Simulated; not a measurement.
# Sm2O2Cl2, PBE: a self-consistent calculation at fixed positions

Program: an electronic-structure code (development build), plane waves with its own PAW datasets. The cell is a known structure type with other elements put in, then strained and with its atoms displaced. It was generated, and needn't be a real material.

## Input

Lengths are in Å, energies in eV and positions fractional. Keys for the starting density, mixing and convergence are left out.

```yaml
crystal:
  lattice:
    - [3.987373, -0.001072, -0.002181]
    - [-0.001072, 3.987074, -0.001116]
    - [-0.003692, -0.00189, 6.753913]
  atoms:
    - { symbol: Sm, position: [0.997005, 0.491109, 0.17834] }
    - { symbol: Sm, position: [0.51928, 0.989264, 0.816931] }
    - { symbol: O, position: [0.029145, 0.006682, 0.003403] }
    - { symbol: O, position: [0.491098, 0.508985, 0.007322] }
    - { symbol: Cl, position: [0.0011, 0.524394, 0.635357] }
    - { symbol: Cl, position: [0.521249, 0.982774, 0.371162] }
kpoints:
  mp_grid: { grid: [5, 5, 3], shift: [0.5, 0.5, 0.5] }
magnetization:
  spin_polarized: false
scf:
  occupations: { method: fermi_dirac }
  lower_state_search: "off"
hamiltonian:
  pseudopotentials: { kind: paw }
  xc: pbe
basis:
  ecutwfc: 420
```

## Result

- Free energy: -19786.2251 eV per cell, -3297.7042 eV per atom (its zero depends on the PAW datasets)
- Energy extrapolated to zero smearing: -19785.4932 eV per cell
- Valence electrons: 58
- k-points at the start of the run: 38
- Spin: not polarised

Electrons near each atom are the smooth valence density's integral over a sphere (radii in Å: Sm 1.40, O 0.95, Cl 1.28). The spheres may overlap, only waves up to 11 Å⁻¹ are summed, and the values aren't ionic charges.

| Atom | Electrons |
|---|---|
| Sm 1 | 13.71 |
| Sm 2 | 13.67 |
| O 3 | 5.67 |
| O 4 | 5.67 |
| Cl 5 | 6.26 |
| Cl 6 | 6.25 |

Long-wave Fourier components of the smooth valence density, as its integral over the cell times exp(-iG·r), in electrons:

| h k l | d, Å | Re | Im |
|---|---|---|---|
| 0 0 1 | 6.754 | 14.8 | -0.06 |
| 1 0 0 | 3.987 | 0.03 | 0.90 |
| 0 1 0 | 3.987 | 0.04 | 1.46 |
| 1 0 -1 | 3.435 | 0.84 | 10.3 |
| 0 1 -1 | 3.434 | 0.83 | -12.2 |
| 0 1 1 | 3.433 | -1.64 | 11.0 |
| 1 0 1 | 3.432 | -0.19 | -12.3 |
| 0 0 2 | 3.377 | -3.34 | -0.99 |
| 1 -1 0 | 2.820 | -13.8 | 2.00 |
| 1 1 0 | 2.819 | -14.0 | -0.55 |
| 1 -1 -1 | 2.603 | 5.84 | 0.76 |
| 1 1 -1 | 2.602 | 6.74 | -0.91 |
| 1 -1 1 | 2.602 | 5.36 | 0.01 |
| 1 1 1 | 2.600 | 4.39 | -1.78 |

This state isn't known to be the ground state.
